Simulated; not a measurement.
# Sr2H2Br2, PBE: a self-consistent calculation at fixed positions

Program: an electronic-structure code (development build), plane waves with its own PAW datasets. The cell is a known structure type with other elements put in, at an estimated volume. It was generated, and needn't be a real material.

## Input

Lengths are in Å, energies in eV and positions fractional. Keys for the starting density, mixing and convergence are left out.

```yaml
crystal:
  lattice:
    - [4.146246, 0.0, 0.0]
    - [0.0, 4.146246, 0.0]
    - [0.0, 0.0, 7.039517]
  atoms:
    - { symbol: Sr, position: [0.0, 0.5, 0.199] }
    - { symbol: Sr, position: [0.5, 0.0, 0.801] }
    - { symbol: H, position: [0.0, 0.0, 0.0] }
    - { symbol: H, position: [0.5, 0.5, 0.0] }
    - { symbol: Br, position: [0.0, 0.5, 0.66] }
    - { symbol: Br, position: [0.5, 0.0, 0.34] }
kpoints:
  mp_grid: { grid: [4, 4, 3], shift: [0.5, 0.5, 0.5] }
magnetization:
  spin_polarized: false
scf:
  occupations: { method: fermi_dirac }
  lower_state_search: "off"
hamiltonian:
  pseudopotentials: { kind: paw }
  xc: pbe
basis:
  ecutwfc: 420
```

## Result

- Free energy: -12694.7226 eV per cell, -2115.7871 eV per atom (its zero depends on the PAW datasets)
- Energy extrapolated to zero smearing: -12694.7226 eV per cell
- Valence electrons: 36
- k-points at the start of the run: 6
- Spin: not polarised

Electrons near each atom are the smooth valence density's integral over a sphere (radii in Å: Sr 1.40, H 0.66, Br 1.40). The spheres may overlap, only waves up to 11 Å⁻¹ are summed, and the values aren't ionic charges.

| Atom | Electrons |
|---|---|
| Sr 1 | 8.05 |
| Sr 2 | 8.05 |
| H 3 | 0.66 |
| H 4 | 0.66 |
| Br 5 | 6.17 |
| Br 6 | 6.17 |

Long-wave Fourier components of the smooth valence density, as its integral over the cell times exp(-iG·r), in electrons:

| h k l | d, Å | Re | Im |
|---|---|---|---|
| 0 0 1 | 7.040 | 0.89 | 0.00 |
| 0 1 1 | 3.573 | 0.00 | 4.14 |
| 0 1 -1 | 3.573 | 0.00 | -4.14 |
| 1 0 1 | 3.573 | 0.00 | -4.14 |
| 1 0 -1 | 3.573 | 0.00 | 4.14 |
| 0 0 2 | 3.520 | -10.1 | 0.00 |
| 1 1 0 | 2.932 | -12.9 | 0.00 |
| 1 -1 0 | 2.932 | -12.9 | 0.00 |
| 1 1 1 | 2.707 | 1.47 | 0.00 |
| 1 1 -1 | 2.707 | 1.47 | 0.00 |
| 1 -1 1 | 2.707 | 1.47 | 0.00 |
| 1 -1 -1 | 2.707 | 1.47 | 0.00 |
| 0 1 2 | 2.683 | 0.00 | 8.93 |
| 0 1 -2 | 2.683 | 0.00 | -8.93 |

This state isn't known to be the ground state.
